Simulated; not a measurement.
# Ni3Sn, a composed functional: a self-consistent calculation at fixed positions

Program: an electronic-structure code (development build), plane waves with its own PAW datasets. The cell matches entry 1522848 of the Crystallography Open Database, at 1.040 times its volume per atom.

## Input

Lengths are in Å, energies in eV and positions fractional. Keys for the starting density, mixing and convergence are left out.

```yaml
crystal:
  lattice:
    - [0.0, 3.02947163, 3.02947163]
    - [3.02947163, 0.0, 3.02947163]
    - [3.02947163, 3.02947163, 0.0]
  atoms:
    - { symbol: Ni, position: [0.5, 0.5, 0.5], spin: 2.0 }
    - { symbol: Sn, position: [0.0, 0.0, 0.0], spin: 0.0 }
    - { symbol: Ni, position: [0.25, 0.25, 0.25], spin: 2.0 }
    - { symbol: Ni, position: [0.75, 0.75, 0.75], spin: 2.0 }
kpoints:
  mp_grid: { grid: [5, 5, 5], shift: [0, 0, 0] }
magnetization:
  spin_polarized: true
scf:
  occupations: { method: fermi_dirac, width: 0.0547 }
hamiltonian:
  pseudopotentials: { kind: paw }
  xc:
    exchange: pbe
    correlation: pbe
    exx: { coeff: 0.216, omega: 0.216 }
basis:
  ecutwfc: 420
```

## Result

- Free energy: -23542.2100 eV per cell, -5885.5525 eV per atom (its zero depends on the PAW datasets)
- Energy extrapolated to zero smearing: -23542.2037 eV per cell
- Valence electrons: 68
- k-points at the start of the run: 10
- Spin: collinear
- Total spin moment of the cell: about 1.0 μB

Electrons near each atom are the smooth valence density's integral over a sphere (radii in Å: Ni 1.38, Sn 1.40). The spheres may overlap, only waves up to 11 Å⁻¹ are summed, and the values aren't ionic charges. The spin moments are the program's own, from other spheres that don't overlap.

| Atom | Electrons | Spin moment, μB |
|---|---|---|
| Ni 1 | 17.49 | 1.01 |
| Sn 2 | 12.49 | 0.00 |
| Ni 3 | 17.76 | 0.03 |
| Ni 4 | 17.76 | 0.03 |

Long-wave Fourier components of the smooth valence density, as its integral over the cell times exp(-iG·r), in electrons:

| h k l | d, Å | Re | Im |
|---|---|---|---|
| 0 0 1 | 3.498 | -5.34 | 0.00 |
| 0 1 0 | 3.498 | -5.34 | 0.00 |
| 1 0 0 | 3.498 | -5.34 | 0.00 |
| 1 1 1 | 3.498 | -5.34 | 0.00 |
| 0 1 1 | 3.030 | -5.70 | 0.00 |
| 1 0 1 | 3.030 | -5.60 | 0.00 |
| 1 1 0 | 3.030 | -5.70 | 0.00 |
| 0 1 -1 | 2.142 | 39.0 | 0.00 |
| 1 0 -1 | 2.142 | 38.9 | 0.00 |
| 1 1 2 | 2.142 | 39.0 | 0.00 |
| 1 -1 0 | 2.142 | 39.0 | 0.00 |
| 1 2 1 | 2.142 | 38.9 | 0.00 |
| 2 1 1 | 2.142 | 39.0 | 0.00 |
| 0 1 2 | 1.827 | -5.06 | 0.00 |

This state isn't known to be the ground state.
